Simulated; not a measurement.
# V2Te2, PBE +U: a self-consistent calculation at fixed positions

Program: an electronic-structure code (development build), plane waves with its own PAW datasets. The cell is a known structure type with other elements put in, at an estimated volume. It was generated, and needn't be a real material.

## Input

Lengths are in Å, energies in eV and positions fractional. Keys for the starting density, mixing and convergence are left out.

```yaml
crystal:
  lattice:
    - [3.1662435, 3.1662435, 0.0]
    - [-3.1662435, 3.1662435, 0.0]
    - [0.0, 0.0, 6.332487]
  atoms:
    - { symbol: V, position: [0.0, 0.0, 0.0], spin: 3.0 }
    - { symbol: V, position: [0.5, 0.5, 0.5], spin: 3.0 }
    - { symbol: Te, position: [0.5, 0.0, 0.25] }
    - { symbol: Te, position: [0.0, 0.5, 0.75] }
kpoints:
  mp_grid: { grid: [4, 4, 3], shift: [0.0, 0.0, 0.0] }
magnetization:
  spin_polarized: true
scf:
  occupations: { method: fermi_dirac }
hamiltonian:
  pseudopotentials: { kind: paw }
  xc: pbe
  hubbard:
    projectors: all-electron-ortho-atomic
    sites: [{ species: V, l: d, u_eff: 2.82 }]
basis:
  ecutwfc: 420
```

## Result

- Free energy: -19781.2358 eV per cell, -4945.3089 eV per atom (its zero depends on the PAW datasets)
- Energy extrapolated to zero smearing: -19781.2209 eV per cell
- Valence electrons: 58
- k-points at the start of the run: 26 (the crystal's symmetry wasn't imposed)
- Spin: collinear
- Total spin moment of the cell: about 6.0 μB

Electrons near each atom are the smooth valence density's integral over a sphere (radii in Å: V 1.40, Te 1.40). The spheres may overlap, only waves up to 11 Å⁻¹ are summed, and the values aren't ionic charges. The spin moments are the program's own, from other spheres that don't overlap.

| Atom | Electrons | Spin moment, μB |
|---|---|---|
| V 1 | 11.83 | 2.66 |
| V 2 | 11.83 | 2.66 |
| Te 3 | 14.29 | -0.11 |
| Te 4 | 14.29 | -0.11 |

Long-wave Fourier components of the smooth valence density, as the integral over the cell of the density times exp(-iG·r), in electrons:

| h k l | d, Å | Re | Im |
|---|---|---|---|
| 1 0 0 | 4.478 | 0.00 | -0.10 |
| 0 1 1 | 3.656 | 18.8 | -22.0 |
| 0 1 -1 | 3.656 | 18.8 | 22.0 |
| 1 0 1 | 3.656 | 18.7 | 22.1 |
| 1 0 -1 | 3.656 | 18.7 | -22.1 |
| 1 1 0 | 3.166 | -2.41 | 0.00 |
| 0 0 2 | 3.166 | -2.40 | 0.10 |
| 1 -1 0 | 3.166 | -2.41 | 0.00 |
| 1 1 1 | 2.832 | 0.06 | -0.06 |
| 1 1 -1 | 2.832 | -0.06 | -0.06 |
| 1 -1 1 | 2.832 | 0.06 | -0.06 |
| 1 -1 -1 | 2.832 | -0.06 | -0.06 |
| 1 0 2 | 2.585 | 0.07 | -0.04 |
| 1 0 -2 | 2.585 | -0.07 | -0.04 |

This state isn't known to be the ground state.
